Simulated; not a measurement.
# Zn4Te4AlN7H16, a composed functional: a self-consistent calculation at fixed positions

Program: an electronic-structure code (development build), plane waves with its own PAW datasets. The cell is a crystal's, with a point defect. It was generated, and needn't be a real material.

## Input

Lengths are in Å, energies in eV and positions fractional. Keys for the starting density, mixing and convergence are left out.

```yaml
crystal:
  lattice:
    - [8.670036, 0.051664, -0.126151]
    - [0.04225, 6.977622, -0.056334]
    - [3.063565, -0.039956, 7.594117]
  atoms:
    - { symbol: Zn, position: [0.102695, 0.961334, 0.55102] }
    - { symbol: Zn, position: [0.607735, 0.957151, 0.557355] }
    - { symbol: Zn, position: [0.39061, 0.453371, 0.453693] }
    - { symbol: Zn, position: [0.894265, 0.454491, 0.44416] }
    - { symbol: Te, position: [0.072031, 0.332795, 0.639036] }
    - { symbol: Te, position: [0.581114, 0.328184, 0.627538] }
    - { symbol: Te, position: [0.419215, 0.827335, 0.375201] }
    - { symbol: Te, position: [0.921476, 0.829094, 0.371589] }
    - { symbol: Al, position: [0.004014, 0.843092, 0.819938] }
    - { symbol: "N", position: [0.509003, 0.830407, 0.822811] }
    - { symbol: "N", position: [0.497098, 0.337743, 0.183734] }
    - { symbol: "N", position: [0.988629, 0.335892, 0.186142] }
    - { symbol: H, position: [0.005335, 0.692578, 0.798888] }
    - { symbol: H, position: [0.500724, 0.688274, 0.799282] }
    - { symbol: H, position: [0.49804, 0.185119, 0.195533] }
    - { symbol: H, position: [0.995478, 0.192126, 0.190398] }
    - { symbol: H, position: [0.088723, 0.859204, 0.878091] }
    - { symbol: H, position: [0.592144, 0.871925, 0.885979] }
    - { symbol: H, position: [0.407381, 0.377094, 0.117284] }
    - { symbol: H, position: [0.908074, 0.373765, 0.114556] }
    - { symbol: "N", position: [0.340302, 0.896948, 0.930979] }
    - { symbol: "N", position: [0.831709, 0.909859, 0.928658] }
    - { symbol: "N", position: [0.165011, 0.399889, 0.068357] }
    - { symbol: "N", position: [0.665466, 0.406029, 0.068285] }
    - { symbol: H, position: [0.342506, 0.052065, 0.922298] }
    - { symbol: H, position: [0.839381, 0.042274, 0.91285] }
    - { symbol: H, position: [0.152971, 0.536544, 0.08322] }
    - { symbol: H, position: [0.657675, 0.543406, 0.077208] }
    - { symbol: H, position: [0.340355, 0.88598, 0.058794] }
    - { symbol: H, position: [0.845641, 0.881616, 0.059607] }
    - { symbol: H, position: [0.156086, 0.377424, 0.941414] }
    - { symbol: H, position: [0.654179, 0.3785, 0.941959] }
kpoints:
  mp_grid: { grid: [3, 3, 3], shift: [0.0, 0.0, 0.0] }
magnetization:
  spin_polarized: false
scf:
  occupations: { method: fermi_dirac }
  lower_state_search: "off"
hamiltonian:
  pseudopotentials: { kind: paw }
  xc: { exchange: r2scan, correlation: pbe }
basis:
  ecutwfc: 500
```

## Result

- Free energy: -44759.5024 eV per cell, -1398.7344 eV per atom (its zero depends on the PAW datasets)
- Energy extrapolated to zero smearing: -44759.5006 eV per cell
- Valence electrons: 166
- k-points at the start of the run: 14
- Spin: not polarised

Electrons near each atom are the smooth valence density's integral over a sphere (radii in Å: Zn 1.40, Te 1.40, Al 1.40, N 1.02, H 0.66). The spheres may overlap, only waves up to 11 Å⁻¹ are summed, and the values aren't ionic charges.

| Atom | Electrons |
|---|---|
| Zn 1 | 11.24 |
| Zn 2 | 11.12 |
| Zn 3 | 11.11 |
| Zn 4 | 11.15 |
| Te 5 | 14.10 |
| Te 6 | 14.18 |
| Te 7 | 14.14 |
| Te 8 | 14.16 |
| Al 9 | 5.21 |
| N 10 | 5.43 |
| N 11 | 5.27 |
| N 12 | 5.32 |
| H 13 | 0.95 |
| H 14 | 0.96 |
| H 15 | 0.87 |
| H 16 | 0.99 |
| H 17 | 0.97 |
| H 18 | 0.87 |
| H 19 | 0.78 |
| H 20 | 0.83 |
| N 21 | 5.34 |
| N 22 | 5.57 |
| N 23 | 5.32 |
| N 24 | 5.38 |
| H 25 | 0.86 |
| H 26 | 1.15 |
| H 27 | 1.09 |
| H 28 | 1.09 |
| H 29 | 0.93 |
| H 30 | 0.77 |
| H 31 | 0.87 |
| H 32 | 0.86 |

Long-wave Fourier components of the smooth valence density, as its integral over the cell times exp(-iG·r), in electrons:

| h k l | d, Å | Re | Im |
|---|---|---|---|
| 1 0 0 | 8.087 | -1.49 | 1.24 |
| 0 0 1 | 7.637 | -47.9 | -0.59 |
| 0 1 0 | 6.977 | -1.39 | -2.29 |
| 1 0 1 | 6.941 | -1.20 | -2.34 |
| 1 1 0 | 5.327 | -0.68 | -2.20 |
| 1 -1 0 | 5.239 | -2.04 | 2.98 |
| 0 1 -1 | 5.191 | -11.1 | -9.49 |
| 0 1 1 | 5.112 | 10.1 | 8.04 |
| 1 1 1 | 4.922 | 0.28 | -3.06 |
| 1 -1 1 | 4.920 | -3.73 | 0.12 |
| 1 0 -1 | 4.761 | -0.60 | 2.12 |
| 2 0 1 | 4.266 | 9.39 | -2.50 |
| 1 0 2 | 4.065 | 0.08 | -1.06 |
| 2 0 0 | 4.043 | 41.9 | 0.79 |

This state isn't known to be the ground state.
